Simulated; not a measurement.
# Na2MgC2O6, PBE: a self-consistent calculation at fixed positions

Program: an electronic-structure code (development build), plane waves with its own PAW datasets. The cell is strained, with displaced atoms. It was generated, and needn't be a real material.

## Input

Lengths are in Å, energies in eV and positions fractional. Keys for the starting density, mixing and convergence are left out.

```yaml
crystal:
  lattice:
    - [2.604876, 4.401999, 0.085222]
    - [-2.539673, 4.364354, -0.025339]
    - [0.100629, -2.88385, 5.583043]
  atoms:
    - { symbol: Na, position: [0.195306, 0.201383, 0.608303] }
    - { symbol: Na, position: [0.79945, 0.798502, 0.397829] }
    - { symbol: Mg, position: [0.007743, 0.008626, 0.00657] }
    - { symbol: C, position: [0.583953, 0.594867, 0.772515] }
    - { symbol: C, position: [0.411232, 0.410907, 0.226511] }
    - { symbol: O, position: [0.80779, 0.296427, 0.769156] }
    - { symbol: O, position: [0.670368, 0.804057, 0.766783] }
    - { symbol: O, position: [0.297099, 0.668855, 0.774498] }
    - { symbol: O, position: [0.19332, 0.702096, 0.228942] }
    - { symbol: O, position: [0.322261, 0.199202, 0.22574] }
    - { symbol: O, position: [0.695854, 0.334252, 0.227644] }
kpoints:
  mp_grid: { grid: [4, 4, 3], shift: [0.0, 0.5, 0.0] }
magnetization:
  spin_polarized: false
scf:
  occupations: { method: fermi_dirac }
  lower_state_search: "off"
hamiltonian:
  pseudopotentials: { kind: paw }
  xc: pbe
basis:
  ecutwfc: 420
```

## Result

- Free energy: -8808.4898 eV per cell, -800.7718 eV per atom (its zero depends on the PAW datasets)
- Energy extrapolated to zero smearing: -8808.4898 eV per cell
- Valence electrons: 72
- k-points at the start of the run: 24
- Spin: not polarised

Electrons near each atom are the smooth valence density's integral over a sphere (radii in Å: Na 1.40, Mg 1.40, C 1.06, O 0.95). The spheres may overlap, only waves up to 11 Å⁻¹ are summed, and the values aren't ionic charges.

| Atom | Electrons |
|---|---|
| Na 1 | 8.30 |
| Na 2 | 8.28 |
| Mg 3 | 9.36 |
| C 4 | 5.25 |
| C 5 | 5.42 |
| O 6 | 5.85 |
| O 7 | 5.87 |
| O 8 | 5.90 |
| O 9 | 5.89 |
| O 10 | 5.89 |
| O 11 | 5.93 |

Long-wave Fourier components of the smooth valence density, as the integral over the cell of the density times exp(-iG·r), in electrons:

| h k l | d, Å | Re | Im |
|---|---|---|---|
| 0 0 1 | 5.599 | 1.51 | -0.07 |
| 1 0 0 | 4.361 | 3.79 | -0.58 |
| 0 1 0 | 4.231 | 3.13 | -0.36 |
| 1 1 -1 | 4.227 | 3.06 | -0.20 |
| 0 1 -1 | 3.952 | 5.88 | -0.74 |
| 1 1 0 | 3.906 | 6.16 | -1.02 |
| 1 0 -1 | 3.870 | 5.86 | -0.87 |
| 1 0 1 | 3.128 | 0.42 | -1.01 |
| 1 1 -2 | 3.012 | 1.54 | -0.25 |
| 0 1 1 | 2.995 | 0.91 | -0.61 |
| 0 0 2 | 2.799 | -18.4 | -1.11 |
| 0 1 -2 | 2.712 | 28.7 | 0.68 |
| 1 1 1 | 2.683 | 28.2 | -0.96 |
| 1 0 -2 | 2.628 | 27.2 | 0.84 |

This state isn't known to be the ground state.
